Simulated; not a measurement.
# Ir3Ho, a composed functional: a self-consistent calculation at fixed positions

Program: an electronic-structure code (development build), plane waves with its own PAW datasets. The system is an isolated atom, molecule or cluster in a periodic box.

## Input

Lengths are in Å, energies in eV and positions fractional. Keys for the starting density, mixing and convergence are left out.

```yaml
crystal:
  lattice:
    - [14.928399, 0.0, 0.0]
    - [0.0, 13.161719, 0.0]
    - [0.0, 0.0, 12.154515]
  atoms:
    - { symbol: Ir, position: [0.4776183, 0.409387998, 0.506577834] }
    - { symbol: Ir, position: [0.546024551, 0.580079419, 0.556687367] }
    - { symbol: Ir, position: [0.639060422, 0.434880015, 0.500867197] }
    - { symbol: Ho, position: [0.360939578, 0.590612002, 0.443312633] }
kpoints:
  mp_grid: { grid: [1, 1, 1], shift: [0.0, 0.0, 0.0] }
magnetization:
  spin_polarized: false
scf:
  occupations: { method: fermi_dirac }
hamiltonian:
  pseudopotentials: { kind: paw }
  xc: { exchange: r2scan, correlation: pbe }
basis:
  ecutwfc: 500
```

## Result

- Free energy: -47150.9613 eV per cell, -11787.7403 eV per atom (its zero depends on the PAW datasets)
- Energy extrapolated to zero smearing: -47150.6211 eV per cell
- Valence electrons: 72
- k-points at the start of the run: 1
- Spin: not polarised

Electrons near each atom are the smooth valence density's integral over a sphere (radii in Å: Ir 1.40, Ho 1.40). The spheres may overlap, only waves up to 11 Å⁻¹ are summed, and the values aren't ionic charges.

| Atom | Electrons |
|---|---|
| Ir 1 | 15.78 |
| Ir 2 | 15.76 |
| Ir 3 | 15.78 |
| Ho 4 | 18.81 |

Long-wave Fourier components of the smooth valence density, as its integral over the cell times exp(-iG·r), in electrons:

| h k l | d, Å | Re | Im |
|---|---|---|---|
| 1 0 0 | 14.928 | -56.4 | -0.13 |
| 0 1 0 | 13.162 | -60.7 | 3.18 |
| 0 0 1 | 12.155 | -67.1 | -0.42 |
| 1 1 0 | 9.873 | 56.9 | -2.37 |
| 1 -1 0 | 9.873 | 38.0 | 0.54 |
| 1 0 1 | 9.425 | 45.9 | -2.09 |
| 1 0 -1 | 9.425 | 59.3 | 1.35 |
| 0 1 1 | 8.929 | 58.0 | -1.94 |
| 0 1 -1 | 8.929 | 55.2 | -2.26 |
| 1 1 1 | 7.663 | -47.7 | 0.12 |
| 1 1 -1 | 7.663 | -58.5 | 3.75 |
| 1 -1 1 | 7.663 | -29.7 | 5.59 |
| 1 -1 -1 | 7.663 | -41.2 | -4.37 |
| 2 0 0 | 7.464 | 22.3 | -0.94 |

This state isn't known to be the ground state.
